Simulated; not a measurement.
# TlHgN3O6, r2SCAN: a self-consistent calculation at fixed positions

Program: an electronic-structure code (development build), plane waves with its own PAW datasets. The cell is strained, with displaced atoms. It was generated, and needn't be a real material.

## Input

Lengths are in Å, energies in eV and positions fractional. Keys for the starting density, mixing and convergence are left out.

```yaml
crystal:
  lattice:
    - [5.384171, 0.009113, -0.005244]
    - [0.009113, 5.372369, -0.002848]
    - [-0.005244, -0.002848, 5.380652]
  atoms:
    - { symbol: Tl, position: [0.998395, 0.003692, 0.000959] }
    - { symbol: Hg, position: [0.517538, 0.500138, 0.51279] }
    - { symbol: "N", position: [0.009227, 0.485207, 0.539279] }
    - { symbol: "N", position: [0.529745, 0.007236, 0.500402] }
    - { symbol: "N", position: [0.522954, 0.51774, 0.987739] }
    - { symbol: O, position: [0.011493, 0.265479, 0.491351] }
    - { symbol: O, position: [0.008531, 0.752852, 0.499208] }
    - { symbol: O, position: [0.483281, 0.005232, 0.226502] }
    - { symbol: O, position: [0.514086, 0.010746, 0.761239] }
    - { symbol: O, position: [0.235774, 0.498302, 0.055717] }
    - { symbol: O, position: [0.714496, 0.478585, 0.018003] }
kpoints:
  mp_grid: { grid: [4, 4, 4], shift: [0.0, 0.0, 0.0] }
magnetization:
  spin_polarized: false
scf:
  occupations: { method: fermi_dirac }
  lower_state_search: "off"
hamiltonian:
  pseudopotentials: { kind: paw }
  xc: r2scan
basis:
  ecutwfc: 500
```

## Result

- Free energy: -29827.4151 eV per cell, -2711.5832 eV per atom (its zero depends on the PAW datasets)
- Energy extrapolated to zero smearing: -29827.2725 eV per cell
- Valence electrons: 84
- k-points at the start of the run: 36
- Spin: not polarised

Electrons near each atom are the smooth valence density's integral over a sphere (radii in Å: Tl 1.40, Hg 1.40, N 1.02, O 0.95). The spheres may overlap, only waves up to 11 Å⁻¹ are summed, and the values aren't ionic charges.

| Atom | Electrons |
|---|---|
| Tl 1 | 11.10 |
| Hg 2 | 18.51 |
| N 3 | 5.57 |
| N 4 | 4.91 |
| N 5 | 6.08 |
| O 6 | 5.94 |
| O 7 | 5.52 |
| O 8 | 5.47 |
| O 9 | 5.58 |
| O 10 | 5.43 |
| O 11 | 6.33 |

Long-wave Fourier components of the smooth valence density, as its integral over the cell times exp(-iG·r), in electrons:

| h k l | d, Å | Re | Im |
|---|---|---|---|
| 1 0 0 | 5.384 | -11.4 | 2.04 |
| 0 0 1 | 5.381 | -9.89 | -0.04 |
| 0 1 0 | 5.372 | -11.1 | -1.50 |
| 1 0 -1 | 3.810 | 10.5 | -0.12 |
| 1 1 0 | 3.809 | 10.5 | -0.89 |
| 0 1 -1 | 3.804 | 11.6 | 0.14 |
| 1 0 1 | 3.802 | 5.93 | -2.05 |
| 0 1 1 | 3.800 | 11.3 | -0.41 |
| 1 -1 0 | 3.797 | 9.51 | -0.69 |
| 1 1 -1 | 3.112 | 4.03 | -0.62 |
| 1 1 1 | 3.106 | 4.19 | 0.31 |
| 1 -1 -1 | 3.103 | 2.47 | 0.05 |
| 1 -1 1 | 3.101 | 3.54 | 1.02 |
| 2 0 0 | 2.692 | 33.3 | -7.81 |

This state isn't known to be the ground state.
